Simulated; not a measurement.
# H2O4In2, a composed functional: a self-consistent calculation at fixed positions

Program: an electronic-structure code (development build), plane waves with its own PAW datasets. The cell is strained, with displaced atoms. It was generated, and needn't be a real material.

## Input

Lengths are in Å, energies in eV and positions fractional. Keys for the starting density, mixing and convergence are left out.

```yaml
crystal:
  lattice:
    - [5.233483, 0.004323, 0.035728]
    - [0.003747, 4.413473, -0.009884]
    - [0.022211, -0.007088, 3.241817]
  atoms:
    - { symbol: H, position: [0.521809, 0.216328, 0.999843] }
    - { symbol: H, position: [0.019962, 0.782817, 0.502691] }
    - { symbol: O, position: [0.635237, 0.023603, 0.001175] }
    - { symbol: O, position: [0.134295, 0.981012, 0.509321] }
    - { symbol: O, position: [0.361823, 0.475567, 0.995431] }
    - { symbol: O, position: [0.864328, 0.524038, 0.500278] }
    - { symbol: In, position: [0.001397, 0.261396, 0.998486] }
    - { symbol: In, position: [0.50024, 0.735658, 0.499113] }
kpoints:
  mp_grid: { grid: [4, 4, 6], shift: [0.0, 0.0, 0.0] }
magnetization:
  spin_polarized: false
scf:
  occupations: { method: gaussian, width: 0.0277 }
  lower_state_search: "off"
hamiltonian:
  pseudopotentials: { kind: paw }
  xc: { exchange: r2scan, correlation: pbe }
basis:
  ecutwfc: 500
```

## Result

- Free energy: -13531.9883 eV per cell, -1691.4985 eV per atom (its zero depends on the PAW datasets)
- Energy extrapolated to zero smearing: -13531.9883 eV per cell
- Valence electrons: 52
- k-points at the start of the run: 52
- Spin: not polarised

Electrons near each atom are the smooth valence density's integral over a sphere (radii in Å: H 0.66, O 0.95, In 1.40). The spheres may overlap, only waves up to 11 Å⁻¹ are summed, and the values aren't ionic charges.

| Atom | Electrons |
|---|---|
| H 1 | 0.97 |
| H 2 | 0.93 |
| O 3 | 5.92 |
| O 4 | 5.91 |
| O 5 | 5.82 |
| O 6 | 5.82 |
| In 7 | 11.72 |
| In 8 | 11.68 |

Long-wave Fourier components of the smooth valence density, as the integral over the cell of the density times exp(-iG·r), in electrons:

| h k l | d, Å | Re | Im |
|---|---|---|---|
| 1 0 0 | 5.233 | 0.09 | -0.10 |
| 0 1 0 | 4.413 | -1.33 | -0.18 |
| 1 1 0 | 3.377 | 0.06 | -13.4 |
| 1 -1 0 | 3.371 | 0.18 | 13.5 |
| 0 0 1 | 3.242 | 0.01 | 0.43 |
| 1 0 1 | 2.773 | 2.07 | 0.15 |
| 1 0 -1 | 2.739 | 1.43 | -0.30 |
| 0 1 -1 | 2.618 | 0.04 | -16.6 |
| 2 0 0 | 2.617 | 12.0 | -0.37 |
| 0 1 1 | 2.607 | 0.19 | -16.4 |
| 1 -1 1 | 2.351 | -1.13 | 11.3 |
| 1 1 1 | 2.345 | -1.09 | 11.4 |
| 1 1 -1 | 2.332 | -1.27 | 10.9 |
| 1 -1 -1 | 2.322 | -1.35 | 10.8 |

This state isn't known to be the ground state.
